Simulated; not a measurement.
# AuGd2Ge4Al6, PBE: a self-consistent calculation at fixed positions

Program: an electronic-structure code (development build), plane waves with its own PAW datasets. The cell is a known structure type with other elements put in, then strained and with its atoms displaced. It was generated, and needn't be a real material.

## Input

Lengths are in Å, energies in eV and positions fractional. Keys for the starting density, mixing and convergence are left out.

```yaml
crystal:
  lattice:
    - [4.1562, 0.039711, 0.019197]
    - [-2.043709, 3.58015, -0.022295]
    - [-1.989836, 1.121497, 16.991165]
  atoms:
    - { symbol: Au, position: [0.00928, 0.00499, 0.002639] }
    - { symbol: Gd, position: [0.42912, 0.554923, 0.30879] }
    - { symbol: Gd, position: [0.568555, 0.420275, 0.696022] }
    - { symbol: Ge, position: [0.133098, 0.871745, 0.402709] }
    - { symbol: Ge, position: [0.865243, 0.133973, 0.597403] }
    - { symbol: Ge, position: [0.730268, 0.250274, 0.202422] }
    - { symbol: Ge, position: [0.271715, 0.728748, 0.80143] }
    - { symbol: Al, position: [0.686933, 0.331622, 0.046821] }
    - { symbol: Al, position: [0.335901, 0.687056, 0.952214] }
    - { symbol: Al, position: [0.074814, 0.974952, 0.156223] }
    - { symbol: Al, position: [0.950677, 0.031245, 0.845286] }
    - { symbol: Al, position: [0.793033, 0.170983, 0.440773] }
    - { symbol: Al, position: [0.157579, 0.816022, 0.551119] }
kpoints:
  mp_grid: { grid: [5, 5, 1], shift: [0.5, 0.5, 0.5] }
magnetization:
  spin_polarized: false
scf:
  occupations: { method: fermi_dirac }
  lower_state_search: "off"
hamiltonian:
  pseudopotentials: { kind: paw }
  xc: pbe
basis:
  ecutwfc: 420
```

## Result

- Free energy: -52210.1406 eV per cell, -4016.1647 eV per atom (its zero depends on the PAW datasets)
- Energy extrapolated to zero smearing: -52209.2640 eV per cell
- Valence electrons: 129
- k-points at the start of the run: 13
- Spin: not polarised

Electrons near each atom are the smooth valence density's integral over a sphere (radii in Å: Au 1.40, Gd 1.40, Ge 1.40, Al 1.40). The spheres may overlap, only waves up to 11 Å⁻¹ are summed, and the values aren't ionic charges.

| Atom | Electrons |
|---|---|
| Au 1 | 18.31 |
| Gd 2 | 15.93 |
| Gd 3 | 15.91 |
| Ge 4 | 13.36 |
| Ge 5 | 13.27 |
| Ge 6 | 13.24 |
| Ge 7 | 13.28 |
| Al 8 | 2.37 |
| Al 9 | 2.35 |
| Al 10 | 2.19 |
| Al 11 | 2.20 |
| Al 12 | 2.24 |
| Al 13 | 2.24 |

Long-wave Fourier components of the smooth valence density, as its integral over the cell times exp(-iG·r), in electrons:

| h k l | d, Å | Re | Im |
|---|---|---|---|
| 0 0 1 | 17.004 | -4.41 | -0.36 |
| 0 0 2 | 8.502 | -13.9 | 0.92 |
| 0 0 3 | 5.668 | 26.1 | -1.36 |
| 0 0 4 | 4.251 | 8.14 | -1.48 |
| 1 0 0 | 3.621 | 4.63 | -0.82 |
| 0 1 0 | 3.592 | 6.36 | -2.45 |
| 1 0 -1 | 3.591 | 5.97 | -0.49 |
| 0 1 1 | 3.561 | 5.31 | -0.67 |
| 1 -1 -1 | 3.558 | 3.91 | 1.57 |
| 1 -1 0 | 3.541 | 5.31 | -0.20 |
| 1 0 1 | 3.495 | 9.61 | -1.44 |
| 0 1 -1 | 3.471 | 10.7 | 1.56 |
| 1 -1 -2 | 3.427 | 12.0 | -1.33 |
| 1 0 -2 | 3.414 | 2.77 | 0.05 |

This state isn't known to be the ground state.
